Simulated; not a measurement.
# CoClNa3, PBE: a self-consistent calculation at fixed positions

Program: an electronic-structure code (development build), plane waves with its own PAW datasets. The cell is a known structure type with other elements put in, at an estimated volume. It was generated, and needn't be a real material.

## Input

Lengths are in Å, energies in eV and positions fractional. Keys for the starting density, mixing and convergence are left out.

```yaml
crystal:
  lattice:
    - [4.55746709, 0.0, 0.0]
    - [0.0, 4.55746709, 0.0]
    - [0.0, 0.0, 4.55746709]
  atoms:
    - { symbol: Co, position: [0.0, 0.0, 0.0] }
    - { symbol: Cl, position: [0.5, 0.5, 0.5] }
    - { symbol: Na, position: [0.5, 0.0, 0.0] }
    - { symbol: Na, position: [0.0, 0.5, 0.0] }
    - { symbol: Na, position: [0.0, 0.0, 0.5] }
kpoints:
  mp_grid: { grid: [4, 4, 4], shift: [0.0, 0.0, 0.0] }
magnetization:
  spin_polarized: false
scf:
  occupations: { method: cold, width: 0.0289 }
  lower_state_search: "off"
hamiltonian:
  pseudopotentials: { kind: paw }
  xc: pbe
basis:
  ecutwfc: 420
```

## Result

- Free energy: -10661.1990 eV per cell, -2132.2398 eV per atom (its zero depends on the PAW datasets)
- Energy extrapolated to zero smearing: -10661.1979 eV per cell
- Valence electrons: 51
- k-points at the start of the run: 10
- Spin: not polarised

Electrons near each atom are the smooth valence density's integral over a sphere (radii in Å: Co 1.39, Cl 1.28, Na 1.40). The spheres may overlap, only waves up to 11 Å⁻¹ are summed, and the values aren't ionic charges.

| Atom | Electrons |
|---|---|
| Co 1 | 16.73 |
| Cl 2 | 6.16 |
| Na 3 | 8.59 |
| Na 4 | 8.59 |
| Na 5 | 8.59 |

Long-wave Fourier components of the smooth valence density, as its integral over the cell times exp(-iG·r), in electrons:

| h k l | d, Å | Re | Im |
|---|---|---|---|
| 0 0 1 | 4.558 | 17.3 | 0.00 |
| 0 1 0 | 4.558 | 17.3 | 0.00 |
| 1 0 0 | 4.558 | 17.3 | 0.00 |
| 0 1 1 | 3.223 | 10.3 | 0.00 |
| 0 1 -1 | 3.223 | 10.3 | 0.00 |
| 1 0 1 | 3.223 | 10.3 | 0.00 |
| 1 0 -1 | 3.223 | 10.3 | 0.00 |
| 1 1 0 | 3.223 | 10.3 | 0.00 |
| 1 -1 0 | 3.223 | 10.3 | 0.00 |
| 1 1 1 | 2.631 | -9.76 | 0.00 |
| 1 1 -1 | 2.631 | -9.76 | 0.00 |
| 1 -1 1 | 2.631 | -9.76 | 0.00 |
| 1 -1 -1 | 2.631 | -9.76 | 0.00 |
| 0 0 2 | 2.279 | 30.1 | 0.00 |

This state isn't known to be the ground state.
